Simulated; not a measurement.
# Ge4La4, a composed functional: a self-consistent calculation at fixed positions

Program: an electronic-structure code (development build), plane waves with its own PAW datasets. The cell is strained, with displaced atoms. It was generated, and needn't be a real material.

## Input

Lengths are in Å, energies in eV and positions fractional. Keys for the starting density, mixing and convergence are left out.

```yaml
crystal:
  lattice:
    - [4.575385, -0.000109, 0.007295]
    - [2.287856, -6.889395, 0.013212]
    - [-0.010793, 0.009373, -6.761076]
  atoms:
    - { symbol: Ge, position: [0.395866, 0.170269, 0.45718] }
    - { symbol: Ge, position: [0.644648, 0.784819, 0.952488] }
    - { symbol: Ge, position: [0.625242, 0.787237, 0.569601] }
    - { symbol: Ge, position: [0.395404, 0.203272, 0.077415] }
    - { symbol: La, position: [0.059199, 0.878574, 0.246684] }
    - { symbol: La, position: [0.956211, 0.060435, 0.78] }
    - { symbol: La, position: [0.202744, 0.575157, 0.73889] }
    - { symbol: La, position: [0.766993, 0.44688, 0.222687] }
kpoints:
  mp_grid: { grid: [4, 3, 3], shift: [0.5, 0.5, 0.5] }
magnetization:
  spin_polarized: false
scf:
  occupations: { method: fermi_dirac }
  lower_state_search: "off"
hamiltonian:
  pseudopotentials: { kind: paw }
  xc: { exchange: r2scan, correlation: pbe }
basis:
  ecutwfc: 500
```

## Result

- Free energy: -42272.0665 eV per cell, -5284.0083 eV per atom (its zero depends on the PAW datasets)
- Energy extrapolated to zero smearing: -42271.9815 eV per cell
- Valence electrons: 100
- k-points at the start of the run: 18
- Spin: not polarised

Electrons near each atom are the smooth valence density's integral over a sphere (radii in Å: Ge 1.40, La 1.40). The spheres may overlap, only waves up to 11 Å⁻¹ are summed, and the values aren't ionic charges.

| Atom | Electrons |
|---|---|
| Ge 1 | 12.95 |
| Ge 2 | 13.19 |
| Ge 3 | 13.12 |
| Ge 4 | 13.02 |
| La 5 | 8.23 |
| La 6 | 8.26 |
| La 7 | 8.26 |
| La 8 | 8.22 |

Long-wave Fourier components of the smooth valence density, as its integral over the cell times exp(-iG·r), in electrons:

| h k l | d, Å | Re | Im |
|---|---|---|---|
| 0 1 0 | 6.889 | 14.1 | 5.44 |
| 0 0 1 | 6.761 | 2.35 | -0.24 |
| 0 1 -1 | 4.832 | 12.7 | -0.79 |
| 0 1 1 | 4.819 | -16.5 | 0.01 |
| 1 1 0 | 4.342 | -25.2 | 2.26 |
| 1 0 0 | 4.342 | -18.7 | 2.91 |
| 1 1 -1 | 3.660 | 1.99 | 0.69 |
| 1 0 -1 | 3.657 | 5.86 | 1.04 |
| 1 0 1 | 3.650 | -1.28 | 5.42 |
| 1 1 1 | 3.647 | 1.95 | 0.74 |
| 0 2 0 | 3.445 | -23.0 | -4.90 |
| 0 0 2 | 3.381 | 11.9 | -6.20 |
| 1 2 0 | 3.241 | 8.64 | 2.39 |
| 1 -1 0 | 3.241 | 17.5 | -5.23 |

This state isn't known to be the ground state.
